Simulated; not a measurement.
# YbC3N3, r2SCAN: a self-consistent calculation at fixed positions

Program: an electronic-structure code (development build), plane waves with its own PAW datasets. The system is an isolated atom, molecule or cluster in a periodic box.

## Input

Lengths are in Å, energies in eV and positions fractional. Keys for the starting density, mixing and convergence are left out.

```yaml
crystal:
  lattice:
    - [15.793113, 0.0, 0.0]
    - [0.0, 15.289356, 0.0]
    - [0.0, 0.0, 16.076959]
  atoms:
    - { symbol: Yb, position: [0.583831024, 0.593128538, 0.420283352] }
    - { symbol: C, position: [0.599083832, 0.596064638, 0.56891883] }
    - { symbol: "N", position: [0.606854932, 0.599276642, 0.640117494] }
    - { symbol: C, position: [0.437039699, 0.61258911, 0.393513218] }
    - { symbol: "N", position: [0.366350596, 0.621578807, 0.380568125] }
    - { symbol: C, position: [0.617475451, 0.44908925, 0.38022615] }
    - { symbol: "N", position: [0.633649404, 0.378421193, 0.359882506] }
kpoints:
  mp_grid: { grid: [1, 1, 1], shift: [0.0, 0.0, 0.0] }
magnetization:
  spin_polarized: false
scf:
  occupations: { method: methfessel_paxton, width: 0.1194 }
  lower_state_search: standard
hamiltonian:
  pseudopotentials: { kind: paw }
  xc: r2scan
basis:
  ecutwfc: 500
```

## Result

- Free energy: -15710.0931 eV per cell, -2244.2990 eV per atom (its zero depends on the PAW datasets)
- Energy extrapolated to zero smearing: -15710.0814 eV per cell
- Valence electrons: 51
- k-points at the start of the run: 1
- Spin: not polarised

Electrons near each atom are the smooth valence density's integral over a sphere (radii in Å: Yb 1.40, C 1.06, N 1.02). The spheres may overlap, only waves up to 11 Å⁻¹ are summed, and the values aren't ionic charges.

| Atom | Electrons |
|---|---|
| Yb 1 | 21.88 |
| C 2 | 4.63 |
| N 3 | 5.22 |
| C 4 | 4.68 |
| N 5 | 5.24 |
| C 6 | 4.63 |
| N 7 | 5.21 |

Long-wave Fourier components of the smooth valence density, as its integral over the cell times exp(-iG·r), in electrons:

| h k l | d, Å | Re | Im |
|---|---|---|---|
| 0 0 1 | 16.077 | -39.9 | -17.9 |
| 1 0 0 | 15.793 | -40.4 | 18.0 |
| 0 1 0 | 15.289 | -40.6 | 19.0 |
| 1 0 1 | 11.266 | 35.1 | -0.28 |
| 1 0 -1 | 11.266 | 28.8 | -28.3 |
| 0 1 1 | 11.079 | 35.0 | -2.00 |
| 0 1 -1 | 11.079 | 28.9 | -30.2 |
| 1 1 0 | 10.985 | 30.1 | -31.3 |
| 1 -1 0 | 10.985 | 34.5 | 1.05 |
| 1 1 1 | 9.070 | -28.9 | 10.6 |
| 1 1 -1 | 9.070 | -16.9 | 40.7 |
| 1 -1 1 | 9.070 | -28.2 | -8.75 |
| 1 -1 -1 | 9.070 | -28.6 | 5.52 |
| 0 0 2 | 8.039 | 13.8 | 27.7 |

This state isn't known to be the ground state.
